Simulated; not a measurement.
# YbPb3, r2SCAN +U: a self-consistent calculation at fixed positions

Program: an electronic-structure code (development build), plane waves with its own PAW datasets. The cell is a known structure type with other elements put in, then strained and with its atoms displaced. It was generated, and needn't be a real material.

## Input

Lengths are in Å, energies in eV and positions fractional. Keys for the starting density, mixing and convergence are left out.

```yaml
crystal:
  lattice:
    - [4.719932, -0.000108, -0.00754]
    - [-0.000108, 4.688754, -0.009284]
    - [-0.00754, -0.009284, 4.697263]
  atoms:
    - { symbol: Yb, position: [0.002562, 0.025824, 0.001133] }
    - { symbol: Pb, position: [0.976251, 0.512344, 0.508187] }
    - { symbol: Pb, position: [0.546232, 0.011822, 0.540018] }
    - { symbol: Pb, position: [0.515923, 0.491871, 0.011774] }
kpoints:
  mp_grid: { grid: [4, 4, 4], shift: [0.5, 0.5, 0.5] }
magnetization:
  spin_polarized: false
scf:
  occupations: { method: fermi_dirac }
hamiltonian:
  pseudopotentials: { kind: paw }
  xc: r2scan
  hubbard:
    projectors: all-electron-ortho-atomic
    sites: [{ species: Yb, l: f, u_eff: 7.36 }]
basis:
  ecutwfc: 500
```

## Result

- Free energy: -49569.1634 eV per cell, -12392.2908 eV per atom (its zero depends on the PAW datasets)
- Energy extrapolated to zero smearing: -49569.1414 eV per cell
- Valence electrons: 66
- k-points at the start of the run: 32
- Spin: not polarised

Electrons near each atom are the smooth valence density's integral over a sphere (radii in Å: Yb 1.40, Pb 1.40). The spheres may overlap, only waves up to 11 Å⁻¹ are summed, and the values aren't ionic charges.

| Atom | Electrons |
|---|---|
| Yb 1 | 22.18 |
| Pb 2 | 12.15 |
| Pb 3 | 12.16 |
| Pb 4 | 12.14 |

Eigenvalues of the Hubbard occupation matrices (for one spin):

- Yb 1 4f: 0.99 0.99 0.99 1.00 1.00 1.00 1.00

Long-wave Fourier components of the smooth valence density, as its integral over the cell times exp(-iG·r), in electrons:

| h k l | d, Å | Re | Im |
|---|---|---|---|
| 1 0 0 | 4.720 | 9.92 | 5.32 |
| 0 0 1 | 4.697 | 9.85 | 2.25 |
| 0 1 0 | 4.689 | 9.30 | -3.75 |
| 1 0 -1 | 3.335 | 9.31 | -1.91 |
| 1 -1 0 | 3.326 | 9.24 | 1.25 |
| 1 1 0 | 3.326 | 9.41 | -1.12 |
| 0 1 -1 | 3.325 | 9.12 | -5.44 |
| 1 0 1 | 3.324 | 8.11 | -4.01 |
| 0 1 1 | 3.312 | 9.25 | -1.16 |
| 1 1 -1 | 2.721 | 35.4 | -2.42 |
| 1 -1 1 | 2.715 | 34.5 | -1.17 |
| 1 -1 -1 | 2.714 | 35.1 | 3.94 |
| 1 1 1 | 2.708 | 34.0 | -7.39 |
| 2 0 0 | 2.360 | 29.4 | -2.91 |

This state isn't known to be the ground state.
